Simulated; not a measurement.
# Ir4V12, r2SCAN: a self-consistent calculation at fixed positions

Program: an electronic-structure code (development build), plane waves with its own PAW datasets. The cell is a slab in vacuum. It was generated, and needn't be a real material.

## Input

Lengths are in Å, energies in eV and positions fractional. Keys for the starting density, mixing and convergence are left out.

```yaml
crystal:
  lattice:
    - [4.81349, 0.0, 0.0]
    - [-0.003433, -4.819481, 0.0]
    - [0.0, 0.0, 25.39038128]
  atoms:
    - { symbol: Ir, position: [0.011422, 0.015351, 0.47743255] }
    - { symbol: Ir, position: [0.997067, 0.002041, 0.66522756] }
    - { symbol: Ir, position: [0.514335, 0.499551, 0.37921326] }
    - { symbol: Ir, position: [0.485223, 0.495569, 0.56919319] }
    - { symbol: V, position: [0.485128, 0.011801, 0.33477244] }
    - { symbol: V, position: [0.498448, 0.991751, 0.52562708] }
    - { symbol: V, position: [0.987656, 0.752228, 0.37718782] }
    - { symbol: V, position: [0.007162, 0.75244, 0.57291632] }
    - { symbol: V, position: [0.490982, 0.983335, 0.42999766] }
    - { symbol: V, position: [0.494043, 0.992195, 0.61864697] }
    - { symbol: V, position: [0.979553, 0.257537, 0.37887678] }
    - { symbol: V, position: [0.010338, 0.245319, 0.57402044] }
    - { symbol: V, position: [0.742535, 0.498638, 0.47656659] }
    - { symbol: V, position: [0.739544, 0.494857, 0.66516201] }
    - { symbol: V, position: [0.237803, 0.505237, 0.4779817] }
    - { symbol: V, position: [0.230939, 0.490049, 0.66492531] }
kpoints:
  mp_grid: { grid: [4, 4, 1], shift: [0.5, 0.0, 0.0] }
magnetization:
  spin_polarized: false
scf:
  occupations: { method: fermi_dirac, width: 0.0381 }
  lower_state_search: "off"
hamiltonian:
  pseudopotentials: { kind: paw }
  xc: r2scan
efield:
  axis: 3
  dipole_correction: true
  amplitude: 0.22
basis:
  ecutwfc: 500
```

## Result

- Free energy: -82798.1164 eV per cell, -5174.8823 eV per atom (its zero depends on the PAW datasets)
- Energy extrapolated to zero smearing: -82798.0690 eV per cell
- Valence electrons: 224
- k-points at the start of the run: 8
- Spin: not polarised

Electrons near each atom are the smooth valence density's integral over a sphere (radii in Å: Ir 1.40, V 1.40). The spheres may overlap, only waves up to 11 Å⁻¹ are summed, and the values aren't ionic charges.

| Atom | Electrons |
|---|---|
| Ir 1 | 16.18 |
| Ir 2 | 16.00 |
| Ir 3 | 16.08 |
| Ir 4 | 16.24 |
| V 5 | 12.00 |
| V 6 | 12.50 |
| V 7 | 12.24 |
| V 8 | 12.48 |
| V 9 | 12.40 |
| V 10 | 12.29 |
| V 11 | 12.29 |
| V 12 | 12.51 |
| V 13 | 12.42 |
| V 14 | 12.23 |
| V 15 | 12.47 |
| V 16 | 12.29 |

Long-wave Fourier components of the smooth valence density, as its integral over the cell times exp(-iG·r), in electrons:

| h k l | d, Å | Re | Im |
|---|---|---|---|
| 0 0 1 | 25.390 | -174 | 13.9 |
| 0 0 2 | 12.695 | 62.5 | -11.6 |
| 0 0 3 | 8.463 | 27.2 | -3.37 |
| 0 0 4 | 6.348 | -45.6 | 11.8 |
| 0 0 5 | 5.078 | 10.3 | -2.50 |
| 0 1 0 | 4.819 | -0.02 | -1.25 |
| 1 0 0 | 4.814 | 1.02 | -1.76 |
| 0 1 1 | 4.735 | 0.85 | -5.24 |
| 0 1 -1 | 4.735 | -0.16 | 6.27 |
| 1 0 1 | 4.729 | 2.52 | 15.3 |
| 1 0 -1 | 4.729 | -2.12 | -11.3 |
| 0 1 2 | 4.506 | -0.98 | 4.83 |
| 0 1 -2 | 4.506 | 0.13 | -3.11 |
| 1 0 2 | 4.501 | -6.05 | -13.3 |

This state isn't known to be the ground state.
